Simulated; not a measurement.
# Cu4Mg2Si2S8, r2SCAN: a self-consistent calculation at fixed positions

Program: an electronic-structure code (development build), plane waves with its own PAW datasets. The cell is a known structure type with other elements put in, then strained and with its atoms displaced. It was generated, and needn't be a real material.

## Input

Lengths are in Å, energies in eV and positions fractional. Keys for the starting density, mixing and convergence are left out.

```yaml
crystal:
  lattice:
    - [7.608009, 0.028491, 0.064797]
    - [0.024517, 6.388522, -0.02061]
    - [0.053489, -0.01977, 6.088952]
  atoms:
    - { symbol: Cu, position: [0.248922, 0.150065, 0.367039] }
    - { symbol: Cu, position: [0.252067, 0.825391, 0.814492] }
    - { symbol: Cu, position: [0.748933, 0.167618, 0.322256] }
    - { symbol: Cu, position: [0.730938, 0.80541, 0.810198] }
    - { symbol: Mg, position: [0.985014, 0.331374, 0.800509] }
    - { symbol: Mg, position: [0.510435, 0.669808, 0.328359] }
    - { symbol: Si, position: [0.978865, 0.694484, 0.37623] }
    - { symbol: Si, position: [0.505201, 0.391029, 0.882306] }
    - { symbol: S, position: [0.977057, 0.332577, 0.476452] }
    - { symbol: S, position: [0.503314, 0.654368, 0.975518] }
    - { symbol: S, position: [0.001783, 0.663406, 0.992889] }
    - { symbol: S, position: [0.502014, 0.327999, 0.475903] }
    - { symbol: S, position: [0.297109, 0.185412, 0.979989] }
    - { symbol: S, position: [0.233664, 0.840666, 0.455028] }
    - { symbol: S, position: [0.744659, 0.188774, 0.96084] }
    - { symbol: S, position: [0.778674, 0.833299, 0.433027] }
kpoints:
  mp_grid: { grid: [3, 3, 3], shift: [0.5, 0.0, 0.0] }
magnetization:
  spin_polarized: false
scf:
  occupations: { method: methfessel_paxton, width: 0.0369 }
  lower_state_search: "off"
hamiltonian:
  pseudopotentials: { kind: paw }
  xc: r2scan
basis:
  ecutwfc: 500
```

## Result

- Free energy: -38909.0087 eV per cell, -2431.8130 eV per atom (its zero depends on the PAW datasets)
- Energy extrapolated to zero smearing: -38909.0087 eV per cell
- Valence electrons: 152
- k-points at the start of the run: 14
- Spin: not polarised

Electrons near each atom are the smooth valence density's integral over a sphere (radii in Å: Cu 1.40, Mg 1.40, Si 1.40, S 1.32). The spheres may overlap, only waves up to 11 Å⁻¹ are summed, and the values aren't ionic charges.

| Atom | Electrons |
|---|---|
| Cu 1 | 18.84 |
| Cu 2 | 18.58 |
| Cu 3 | 18.91 |
| Cu 4 | 18.53 |
| Mg 5 | 9.68 |
| Mg 6 | 9.41 |
| Si 7 | 4.14 |
| Si 8 | 4.28 |
| S 9 | 5.64 |
| S 10 | 6.02 |
| S 11 | 5.43 |
| S 12 | 5.44 |
| S 13 | 5.48 |
| S 14 | 5.73 |
| S 15 | 5.54 |
| S 16 | 5.94 |

Long-wave Fourier components of the smooth valence density, as the integral over the cell of the density times exp(-iG·r), in electrons:

| h k l | d, Å | Re | Im |
|---|---|---|---|
| 1 0 0 | 7.607 | -2.66 | 2.86 |
| 0 1 0 | 6.388 | 20.1 | 2.31 |
| 0 0 1 | 6.088 | -6.88 | 2.17 |
| 1 1 0 | 4.911 | 1.34 | -15.3 |
| 1 -1 0 | 4.874 | -0.67 | 5.35 |
| 1 0 1 | 4.794 | 2.54 | 12.0 |
| 1 0 -1 | 4.714 | -2.51 | -5.92 |
| 0 1 -1 | 4.422 | 27.1 | 23.0 |
| 0 1 1 | 4.393 | -40.0 | 15.0 |
| 1 -1 1 | 3.835 | -6.73 | -2.65 |
| 1 1 1 | 3.834 | 5.15 | -5.24 |
| 1 1 -1 | 3.811 | -5.06 | 11.1 |
| 2 0 0 | 3.804 | -44.1 | 0.13 |
| 1 -1 -1 | 3.775 | -4.15 | 6.76 |

This state isn't known to be the ground state.
